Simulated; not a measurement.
# Be8Re4, PBE: a self-consistent calculation at fixed positions

Program: an electronic-structure code (development build), plane waves with its own PAW datasets. The cell is a known structure type with other elements put in, then strained and with its atoms displaced. It was generated, and needn't be a real material.

## Input

Lengths are in Å, energies in eV and positions fractional. Keys for the starting density, mixing and convergence are left out.

```yaml
crystal:
  lattice:
    - [4.384101, 0.005041, 0.034692]
    - [-2.187685, 3.769472, 0.009053]
    - [0.056446, 0.049596, 7.069613]
  atoms:
    - { symbol: Be, position: [0.812045, 0.659017, 0.250673] }
    - { symbol: Be, position: [0.116625, 0.783787, 0.75511] }
    - { symbol: Be, position: [0.329022, 0.183879, 0.262054] }
    - { symbol: Be, position: [0.138387, 0.304892, 0.760305] }
    - { symbol: Be, position: [0.860971, 0.195391, 0.246444] }
    - { symbol: Be, position: [0.646534, 0.807752, 0.733822] }
    - { symbol: Be, position: [0.035876, 0.002135, 0.007396] }
    - { symbol: Be, position: [0.97956, 0.954762, 0.519733] }
    - { symbol: Re, position: [0.349283, 0.656022, 0.043991] }
    - { symbol: Re, position: [0.679263, 0.358892, 0.570596] }
    - { symbol: Re, position: [0.343707, 0.633484, 0.452144] }
    - { symbol: Re, position: [0.670616, 0.363777, 0.938306] }
kpoints:
  mp_grid: { grid: [5, 5, 3], shift: [0.5, 0.0, 0.0] }
magnetization:
  spin_polarized: false
scf:
  occupations: { method: fermi_dirac }
  lower_state_search: "off"
hamiltonian:
  pseudopotentials: { kind: paw }
  xc: pbe
basis:
  ecutwfc: 420
```

## Result

- Free energy: -44216.8344 eV per cell, -3684.7362 eV per atom (its zero depends on the PAW datasets)
- Energy extrapolated to zero smearing: -44216.7655 eV per cell
- Valence electrons: 76
- k-points at the start of the run: 38
- Spin: not polarised

Electrons near each atom are the smooth valence density's integral over a sphere (radii in Å: Be 1.31, Re 1.40). The spheres may overlap, only waves up to 11 Å⁻¹ are summed, and the values aren't ionic charges.

| Atom | Electrons |
|---|---|
| Be 1 | 2.63 |
| Be 2 | 2.92 |
| Be 3 | 2.60 |
| Be 4 | 2.74 |
| Be 5 | 2.49 |
| Be 6 | 2.92 |
| Be 7 | 2.67 |
| Be 8 | 2.77 |
| Re 9 | 13.99 |
| Re 10 | 14.10 |
| Re 11 | 13.99 |
| Re 12 | 14.10 |

Long-wave Fourier components of the smooth valence density, as its integral over the cell times exp(-iG·r), in electrons:

| h k l | d, Å | Re | Im |
|---|---|---|---|
| 0 0 1 | 7.068 | 0.29 | 3.32 |
| 1 0 0 | 3.794 | -17.5 | 1.50 |
| 1 -1 0 | 3.787 | -10.6 | 0.41 |
| 0 1 0 | 3.772 | -23.1 | 0.73 |
| 0 0 2 | 3.534 | 25.4 | -0.57 |
| 1 0 1 | 3.372 | -10.5 | -0.39 |
| 1 -1 1 | 3.347 | 10.1 | -2.16 |
| 0 1 1 | 3.347 | 8.63 | -1.01 |
| 1 -1 -1 | 3.329 | -10.9 | 0.70 |
| 1 0 -1 | 3.314 | 9.02 | -0.17 |
| 0 1 -1 | 3.308 | -7.37 | 1.96 |
| 1 0 2 | 2.613 | -9.58 | -1.55 |
| 0 1 2 | 2.597 | -12.7 | 1.58 |
| 1 -1 2 | 2.592 | -7.30 | 3.01 |

This state isn't known to be the ground state.
